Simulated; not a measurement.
# Cu3SbS4, PBE: a self-consistent calculation at fixed positions

Program: an electronic-structure code (development build), plane waves with its own PAW datasets. The cell is a known structure type with other elements put in, then strained and with its atoms displaced. It was generated, and needn't be a real material.

## Input

Lengths are in Å, energies in eV and positions fractional. Keys for the starting density, mixing and convergence are left out.

```yaml
crystal:
  lattice:
    - [0.011277, 5.38075, 0.008757]
    - [5.400997, 0.011277, 0.00732]
    - [2.698844, 2.687289, -5.435868]
  atoms:
    - { symbol: Cu, position: [0.521807, 0.506456, 0.986341] }
    - { symbol: Sb, position: [0.00655, 0.059328, 0.012819] }
    - { symbol: S, position: [0.607714, 0.626264, 0.310566] }
    - { symbol: S, position: [0.348053, 0.79376, 0.760879] }
    - { symbol: S, position: [0.109302, 0.060705, 0.34836] }
    - { symbol: S, position: [0.859833, 0.417848, 0.77923] }
    - { symbol: Cu, position: [0.702466, 0.261361, 0.546958] }
    - { symbol: Cu, position: [0.308303, 0.781404, 0.495617] }
kpoints:
  mp_grid: { grid: [4, 4, 4], shift: [0.0, 0.5, 0.0] }
magnetization:
  spin_polarized: false
scf:
  occupations: { method: fermi_dirac }
  lower_state_search: "off"
hamiltonian:
  pseudopotentials: { kind: paw }
  xc: pbe
basis:
  ecutwfc: 420
```

## Result

- Free energy: -29967.0872 eV per cell, -3745.8859 eV per atom (its zero depends on the PAW datasets)
- Energy extrapolated to zero smearing: -29967.0520 eV per cell
- Valence electrons: 96
- k-points at the start of the run: 32
- Spin: not polarised

Electrons near each atom are the smooth valence density's integral over a sphere (radii in Å: Cu 1.40, Sb 1.40, S 1.32). The spheres may overlap, only waves up to 11 Å⁻¹ are summed, and the values aren't ionic charges.

| Atom | Electrons |
|---|---|
| Cu 1 | 18.88 |
| Sb 2 | 13.07 |
| S 3 | 5.61 |
| S 4 | 5.78 |
| S 5 | 5.54 |
| S 6 | 5.71 |
| Cu 7 | 18.48 |
| Cu 8 | 19.86 |

Long-wave Fourier components of the smooth valence density, as its integral over the cell times exp(-iG·r), in electrons:

| h k l | d, Å | Re | Im |
|---|---|---|---|
| 0 0 1 | 5.444 | -7.66 | 6.14 |
| 0 1 0 | 4.843 | -5.50 | -0.32 |
| 0 1 1 | 4.833 | -5.52 | -10.1 |
| 1 0 0 | 4.830 | -15.9 | 1.99 |
| 1 0 1 | 4.818 | 0.55 | 0.01 |
| 1 1 1 | 3.820 | -5.32 | 5.06 |
| 1 -1 0 | 3.804 | -4.64 | -2.03 |
| 1 1 0 | 3.133 | 52.7 | -21.1 |
| 1 1 2 | 3.121 | 52.7 | -8.33 |
| 1 -1 -1 | 3.119 | 46.1 | 17.3 |
| 1 -1 1 | 3.118 | 49.3 | -8.66 |
| 0 1 -1 | 3.016 | -13.3 | 0.95 |
| 1 0 -1 | 3.013 | 7.86 | 5.14 |
| 0 1 2 | 3.009 | -12.0 | -5.57 |

This state isn't known to be the ground state.
